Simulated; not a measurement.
# OsBr2, HSE06 with spin-orbit coupling: a self-consistent calculation at fixed positions

Program: an electronic-structure code (development build), plane waves with its own PAW datasets. The cell is a known structure type with other elements put in, at an estimated volume. It was generated, and needn't be a real material.

## Input

Lengths are in Å, energies in eV and positions fractional. Keys for the starting density, mixing and convergence are left out.

```yaml
crystal:
  lattice:
    - [1.904298, 3.298336, 0.0]
    - [-1.904298, 3.298336, 0.0]
    - [-1.904298, 1.099442, 6.243775]
  atoms:
    - { symbol: Os, position: [0.0, 0.0, 0.0] }
    - { symbol: Br, position: [0.25, 0.5, 0.75] }
    - { symbol: Br, position: [0.75, 0.5, 0.25] }
kpoints:
  mp_grid: { grid: [3, 4, 2], shift: [0, 0, 0] }
magnetization:
  noncollinear: true
  spin_orbit: true
scf:
  occupations: { method: fermi_dirac }
hamiltonian:
  pseudopotentials: { kind: paw_fr }
  xc: hse06
basis:
  ecutwfc: 420
```

## Result

The hybrid ran on the mesh above. Its free energy and density were then corrected to a 6×6×3 mesh, by adding the change that a PBE run showed between the two meshes.

- Free energy: -16962.1078 eV per cell, -5654.0359 eV per atom (its zero depends on the PAW datasets)
- Valence electrons: 30
- Spin: spinor wavefunctions, with every site's spin moment under 0.01 μB

Electrons near each atom are the smooth valence density's integral over a sphere (radii in Å: Os 1.40, Br 1.40). The spheres may overlap, only waves up to 11 Å⁻¹ are summed, and the values aren't ionic charges.

| Atom | Electrons |
|---|---|
| Os 1 | 14.45 |
| Br 2 | 6.09 |
| Br 3 | 6.09 |

Long-wave Fourier components of the smooth valence density, as its integral over the cell times exp(-iG·r), in electrons:

| h k l | d, Å | Re | Im |
|---|---|---|---|
| 0 0 1 | 6.244 | 13.8 | 0.00 |
| 0 1 1 | 3.248 | 9.77 | 0.00 |
| 1 0 0 | 3.248 | 9.77 | 0.00 |
| 1 1 0 | 3.248 | 9.77 | 0.00 |
| 0 0 2 | 3.122 | 3.44 | 0.00 |
| 0 1 0 | 3.111 | 3.39 | 0.00 |
| 1 1 1 | 3.111 | 3.39 | 0.00 |
| 1 0 -1 | 3.111 | 3.39 | 0.00 |
| 0 1 2 | 2.697 | 12.5 | 0.00 |
| 1 1 -1 | 2.697 | 12.5 | 0.00 |
| 1 0 1 | 2.697 | 12.5 | 0.00 |
| 0 1 -1 | 2.476 | 7.24 | 0.00 |
| 1 0 -2 | 2.476 | 7.24 | 0.00 |
| 1 1 2 | 2.476 | 7.24 | 0.00 |

This state isn't known to be the ground state.
